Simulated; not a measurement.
# Bi2Cl4Cu2S2Br, r2SCAN: a self-consistent calculation at fixed positions

Program: an electronic-structure code (development build), plane waves with its own PAW datasets. The cell is a crystal's, with a point defect. It was generated, and needn't be a real material.

## Input

Lengths are in Å, energies in eV and positions fractional. Keys for the starting density, mixing and convergence are left out.

```yaml
crystal:
  lattice:
    - [4.098571, 0.088265, -0.053669]
    - [1.907114, -6.397641, -0.222146]
    - [0.116248, -0.262646, -9.097395]
  atoms:
    - { symbol: Bi, position: [0.300007, 0.40207, 0.727841] }
    - { symbol: Bi, position: [0.667919, 0.605913, 0.26106] }
    - { symbol: Cl, position: [0.347589, 0.286146, 0.44814] }
    - { symbol: Cl, position: [0.599621, 0.705216, 0.928259] }
    - { symbol: Cl, position: [0.638071, 0.724718, 0.554253] }
    - { symbol: Cl, position: [0.337975, 0.289578, 0.062925] }
    - { symbol: Cu, position: [0.012097, 0.997626, 0.501111] }
    - { symbol: Cu, position: [0.979469, 0.977267, 0.985634] }
    - { symbol: S, position: [0.935607, 0.128433, 0.767243] }
    - { symbol: S, position: [0.081401, 0.849513, 0.253365] }
    - { symbol: Br, position: [0.021721, 0.791332, 0.790371] }
kpoints:
  mp_grid: { grid: [5, 3, 2], shift: [0.5, 0.5, 0.0] }
magnetization:
  spin_polarized: false
scf:
  occupations: { method: fermi_dirac }
  lower_state_search: "off"
hamiltonian:
  pseudopotentials: { kind: paw }
  xc: r2scan
total_charge: -1
basis:
  ecutwfc: 500
```

## Result

- Free energy: -47014.4153 eV per cell, -4274.0378 eV per atom (its zero depends on the PAW datasets)
- Energy extrapolated to zero smearing: -47014.3629 eV per cell
- Valence electrons: 116
- k-points at the start of the run: 16
- Spin: not polarised

Electrons near each atom are the smooth valence density's integral over a sphere (radii in Å: Bi 1.40, Cl 1.28, Cu 1.40, S 1.32, Br 1.40). The spheres may overlap, only waves up to 11 Å⁻¹ are summed, and the values aren't ionic charges.

| Atom | Electrons |
|---|---|
| Bi 1 | 12.78 |
| Bi 2 | 12.68 |
| Cl 3 | 6.24 |
| Cl 4 | 6.41 |
| Cl 5 | 6.26 |
| Cl 6 | 6.20 |
| Cu 7 | 18.17 |
| Cu 8 | 18.69 |
| S 9 | 5.67 |
| S 10 | 5.41 |
| Br 11 | 6.81 |

Long-wave Fourier components of the smooth valence density, as its integral over the cell times exp(-iG·r), in electrons:

| h k l | d, Å | Re | Im |
|---|---|---|---|
| 0 0 1 | 9.083 | -1.20 | 8.21 |
| 0 1 0 | 6.429 | 17.5 | 9.23 |
| 0 1 1 | 5.402 | 9.47 | 6.27 |
| 0 1 -1 | 5.105 | -6.02 | 0.13 |
| 0 0 2 | 4.541 | 14.7 | 4.85 |
| 1 0 0 | 3.953 | 22.8 | -2.46 |
| 1 1 0 | 3.852 | 24.4 | 5.69 |
| 0 1 2 | 3.819 | 32.8 | 2.29 |
| 1 0 1 | 3.636 | 10.8 | 9.21 |
| 1 0 -1 | 3.613 | -7.86 | -3.20 |
| 0 1 -2 | 3.609 | 42.5 | -6.35 |
| 1 1 1 | 3.604 | -11.9 | 6.58 |
| 1 1 -1 | 3.491 | 15.1 | 2.35 |
| 0 2 0 | 3.214 | 16.5 | 6.16 |

This state isn't known to be the ground state.
